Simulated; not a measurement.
# Cl2Co, a composed functional: a self-consistent calculation at fixed positions

Program: an electronic-structure code (development build), plane waves with its own PAW datasets. The cell is a crystal's, with a point defect. It was generated, and needn't be a real material.

## Input

Lengths are in Å, energies in eV and positions fractional. Keys for the starting density, mixing and convergence are left out.

```yaml
crystal:
  lattice:
    - [0.953716, -3.426118, 0.011018]
    - [0.050538, 1.892526, -3.071787]
    - [6.08349, 0.095725, -0.044417]
  atoms:
    - { symbol: Cl, position: [0.018662, 0.085327, 0.000991] }
    - { symbol: Co, position: [0.515926, 0.749284, 0.724355] }
    - { symbol: Cl, position: [0.50691, 0.20615, 0.214304] }
kpoints:
  mp_grid: { grid: [6, 6, 3], shift: [0.5, 0.0, 0.0] }
magnetization:
  spin_polarized: false
scf:
  occupations: { method: cold, width: 0.2053 }
  lower_state_search: "off"
hamiltonian:
  pseudopotentials: { kind: paw }
  xc: { exchange: r2scan, correlation: pbesol }
basis:
  ecutwfc: 500
```

## Result

- Free energy: -7303.7612 eV per cell, -2434.5871 eV per atom (its zero depends on the PAW datasets)
- Energy extrapolated to zero smearing: -7303.7508 eV per cell
- Valence electrons: 31
- k-points at the start of the run: 54
- Spin: not polarised

Electrons near each atom are the smooth valence density's integral over a sphere (radii in Å: Cl 1.28, Co 1.39). The spheres may overlap, only waves up to 11 Å⁻¹ are summed, and the values aren't ionic charges.

| Atom | Electrons |
|---|---|
| Cl 1 | 6.32 |
| Co 2 | 15.88 |
| Cl 3 | 6.31 |

Long-wave Fourier components of the smooth valence density, as its integral over the cell times exp(-iG·r), in electrons:

| h k l | d, Å | Re | Im |
|---|---|---|---|
| 0 0 1 | 5.783 | 4.60 | 9.48 |
| 1 -1 0 | 3.076 | 3.41 | 10.5 |
| 0 1 0 | 3.061 | 3.90 | 7.47 |
| 1 0 1 | 3.009 | 3.54 | -9.47 |
| 0 1 1 | 2.942 | -12.3 | -5.26 |
| 1 0 0 | 2.920 | -12.4 | 0.90 |
| 0 0 2 | 2.892 | -11.6 | -5.06 |
| 1 -1 1 | 2.887 | -12.6 | 1.04 |
| 1 -1 -1 | 2.572 | 16.0 | -3.34 |
| 0 1 -1 | 2.518 | 16.0 | -2.92 |
| 1 0 2 | 2.473 | 15.8 | 3.15 |
| 1 0 -1 | 2.332 | 4.32 | 8.17 |
| 0 1 2 | 2.330 | 3.87 | -9.77 |
| 1 -1 2 | 2.270 | 3.81 | -7.67 |

This state isn't known to be the ground state.
